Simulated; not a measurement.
# Si2Y, a composed functional: a self-consistent calculation at fixed positions

Program: an electronic-structure code (development build), plane waves with its own PAW datasets. The cell is a known structure type with other elements put in, at an estimated volume. It was generated, and needn't be a real material.

## Input

Lengths are in Å, energies in eV and positions fractional. Keys for the starting density, mixing and convergence are left out.

```yaml
crystal:
  lattice:
    - [0.0, 2.97335, 2.97335]
    - [2.97335, 0.0, 2.97335]
    - [2.97335, 2.97335, 0.0]
  atoms:
    - { symbol: Si, position: [0.25, 0.25, 0.25] }
    - { symbol: Si, position: [0.75, 0.75, 0.75] }
    - { symbol: "Y", position: [0.0, 0.0, 0.0] }
kpoints:
  mp_grid: { grid: [5, 5, 5], shift: [0.0, 0.0, 0.0] }
magnetization:
  spin_polarized: false
scf:
  occupations: { method: gaussian, width: 0.2672 }
  lower_state_search: "off"
hamiltonian:
  pseudopotentials: { kind: paw }
  xc:
    exchange: { pbe: { weight: 1.0, kappa: 1.016, mu: 0.1311 } }
    correlation: lda
basis:
  ecutwfc: 420
```

## Result

- Free energy: -5106.1418 eV per cell, -1702.0473 eV per atom (its zero depends on the PAW datasets)
- Energy extrapolated to zero smearing: -5106.1089 eV per cell
- Valence electrons: 19
- k-points at the start of the run: 10
- Spin: not polarised

Electrons near each atom are the smooth valence density's integral over a sphere (radii in Å: Si 1.40, Y 1.40). The spheres may overlap, only waves up to 11 Å⁻¹ are summed, and the values aren't ionic charges.

| Atom | Electrons |
|---|---|
| Si 1 | 3.54 |
| Si 2 | 3.54 |
| Y 3 | 9.65 |

Long-wave Fourier components of the smooth valence density, as its integral over the cell times exp(-iG·r), in electrons:

| h k l | d, Å | Re | Im |
|---|---|---|---|
| 0 0 1 | 3.433 | 6.17 | 0.00 |
| 0 1 0 | 3.433 | 6.17 | 0.00 |
| 1 0 0 | 3.433 | 6.17 | 0.00 |
| 1 1 1 | 3.433 | 6.17 | 0.00 |
| 0 1 1 | 2.973 | 3.14 | 0.00 |
| 1 0 1 | 2.973 | 3.14 | 0.00 |
| 1 1 0 | 2.973 | 3.14 | 0.00 |
| 0 1 -1 | 2.103 | 3.36 | 0.00 |
| 1 0 -1 | 2.103 | 3.36 | 0.00 |
| 1 1 2 | 2.103 | 3.36 | 0.00 |
| 1 -1 0 | 2.103 | 3.36 | 0.00 |
| 1 2 1 | 2.103 | 3.36 | 0.00 |
| 2 1 1 | 2.103 | 3.36 | 0.00 |
| 0 1 2 | 1.793 | 2.17 | 0.00 |

This state isn't known to be the ground state.
